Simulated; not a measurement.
# Cd6AgSn, a composed functional: a self-consistent calculation at fixed positions

Program: an electronic-structure code (development build), plane waves with its own PAW datasets. The cell is a known structure type with other elements put in, at an estimated volume. It was generated, and needn't be a real material.

## Input

Lengths are in Å, energies in eV and positions fractional. Keys for the starting density, mixing and convergence are left out.

```yaml
crystal:
  lattice:
    - [6.179121, 0.0, 0.0]
    - [-3.002941, 5.466836, 0.0]
    - [0.081704, -3.260246, 5.838177]
  atoms:
    - { symbol: Cd, position: [0.2508, 0.8537, 0.7367] }
    - { symbol: Cd, position: [0.7492, 0.1463, 0.2633] }
    - { symbol: Cd, position: [0.5758, 0.4399, 0.7232] }
    - { symbol: Cd, position: [0.4242, 0.5601, 0.2768] }
    - { symbol: Cd, position: [0.8644, 0.1243, 0.7376] }
    - { symbol: Cd, position: [0.1356, 0.8757, 0.2624] }
    - { symbol: Ag, position: [0.0, 0.0, 0.0] }
    - { symbol: Sn, position: [0.5, 0.0, 0.5] }
kpoints:
  mp_grid: { grid: [2, 2, 2], shift: [0, 0, 0] }
magnetization:
  spin_polarized: false
scf:
  occupations: { method: fermi_dirac }
hamiltonian:
  pseudopotentials: { kind: paw }
  xc: { exchange: pbe, correlation: pbe, exx: { coeff: 0.131 } }
basis:
  ecutwfc: 420
```

## Result

The hybrid ran on the mesh above. Its free energy and density were then corrected to a 4×4×3 mesh, by adding the change that a PBE run showed between the two meshes.

- Free energy: -63144.5297 eV per cell, -7893.0662 eV per atom (its zero depends on the PAW datasets)
- Valence electrons: 153
- k-points at the start of the run: 8
- Spin: not polarised

Electrons near each atom are the smooth valence density's integral over a sphere (radii in Å: Cd 1.40, Ag 1.40, Sn 1.40). The spheres may overlap, only waves up to 11 Å⁻¹ are summed, and the values aren't ionic charges.

| Atom | Electrons |
|---|---|
| Cd 1 | 18.95 |
| Cd 2 | 18.95 |
| Cd 3 | 18.91 |
| Cd 4 | 18.91 |
| Cd 5 | 18.95 |
| Cd 6 | 18.95 |
| Ag 7 | 18.43 |
| Sn 8 | 13.57 |

Long-wave Fourier components of the smooth valence density, as its integral over the cell times exp(-iG·r), in electrons:

| h k l | d, Å | Re | Im |
|---|---|---|---|
| 0 0 1 | 5.838 | -6.55 | 0.00 |
| 1 0 0 | 5.246 | -3.09 | 0.00 |
| 1 -1 0 | 5.128 | -1.93 | 0.00 |
| 0 1 -1 | 5.114 | -2.61 | 0.00 |
| 0 1 0 | 4.773 | 40.1 | 0.00 |
| 1 -1 1 | 4.536 | 36.7 | 0.00 |
| 1 0 -1 | 4.497 | 36.4 | 0.00 |
| 1 0 1 | 3.494 | 20.0 | 0.00 |
| 1 -1 -1 | 3.407 | 11.6 | 0.00 |
| 0 1 -2 | 3.310 | 13.1 | 0.00 |
| 1 1 -1 | 3.154 | -4.61 | 0.00 |
| 1 -2 1 | 3.114 | -24.5 | 0.00 |
| 2 -1 0 | 3.088 | -23.3 | 0.00 |
| 0 1 1 | 3.040 | 13.1 | 0.00 |

This state isn't known to be the ground state.
